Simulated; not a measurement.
# Pd3Tl3Ca3, r2SCAN: a self-consistent calculation at fixed positions

Program: an electronic-structure code (development build), plane waves with its own PAW datasets. The cell is a known structure type with other elements put in, then strained and with its atoms displaced. It was generated, and needn't be a real material.

## Input

Lengths are in Å, energies in eV and positions fractional. Keys for the starting density, mixing and convergence are left out.

```yaml
crystal:
  lattice:
    - [3.837312, 6.690118, -0.176505]
    - [-3.935889, 6.747032, 0.06214]
    - [-0.115534, -0.031966, 3.696167]
  atoms:
    - { symbol: Pd, position: [0.972951, 0.005848, 0.543108] }
    - { symbol: Tl, position: [0.233495, 0.77442, 0.021491] }
    - { symbol: Tl, position: [0.731964, 0.030661, 0.982658] }
    - { symbol: Tl, position: [0.975782, 0.264427, 0.968819] }
    - { symbol: Pd, position: [0.319086, 0.354032, 0.993131] }
    - { symbol: Pd, position: [0.720579, 0.660975, 0.927629] }
    - { symbol: Ca, position: [0.611226, 0.416805, 0.562568] }
    - { symbol: Ca, position: [0.398343, 0.033697, 0.560264] }
    - { symbol: Ca, position: [0.01444, 0.581961, 0.574008] }
kpoints:
  mp_grid: { grid: [3, 3, 5], shift: [0.0, 0.5, 0.5] }
magnetization:
  spin_polarized: false
scf:
  occupations: { method: fermi_dirac }
  lower_state_search: "off"
hamiltonian:
  pseudopotentials: { kind: paw }
  xc: r2scan
basis:
  ecutwfc: 500
```

## Result

- Free energy: -60801.0303 eV per cell, -6755.6700 eV per atom (its zero depends on the PAW datasets)
- Energy extrapolated to zero smearing: -60800.9757 eV per cell
- Valence electrons: 123
- k-points at the start of the run: 23
- Spin: not polarised

Electrons near each atom are the smooth valence density's integral over a sphere (radii in Å: Pd 1.40, Tl 1.40, Ca 1.40). The spheres may overlap, only waves up to 11 Å⁻¹ are summed, and the values aren't ionic charges.

| Atom | Electrons |
|---|---|
| Pd 1 | 17.69 |
| Tl 2 | 11.46 |
| Tl 3 | 11.59 |
| Tl 4 | 11.56 |
| Pd 5 | 17.38 |
| Pd 6 | 17.40 |
| Ca 7 | 8.55 |
| Ca 8 | 8.50 |
| Ca 9 | 8.72 |

Long-wave Fourier components of the smooth valence density, as its integral over the cell times exp(-iG·r), in electrons:

| h k l | d, Å | Re | Im |
|---|---|---|---|
| 0 1 0 | 6.766 | 2.90 | -3.85 |
| 1 1 0 | 6.717 | 2.93 | 4.87 |
| 1 0 0 | 6.676 | 12.4 | 5.36 |
| 1 2 0 | 3.905 | 26.2 | 2.79 |
| 1 -1 0 | 3.881 | 18.4 | 1.18 |
| 2 1 0 | 3.853 | 25.4 | -5.62 |
| 0 0 1 | 3.690 | 19.6 | 19.5 |
| 0 2 0 | 3.383 | 7.77 | -1.80 |
| 2 2 0 | 3.359 | 10.3 | 1.79 |
| 2 0 0 | 3.338 | -7.05 | 7.03 |
| 1 0 -1 | 3.318 | -1.12 | -3.50 |
| 0 1 1 | 3.303 | -14.9 | -1.70 |
| 1 1 -1 | 3.259 | -16.6 | 5.58 |
| 1 1 1 | 3.210 | -10.2 | -2.04 |

This state isn't known to be the ground state.
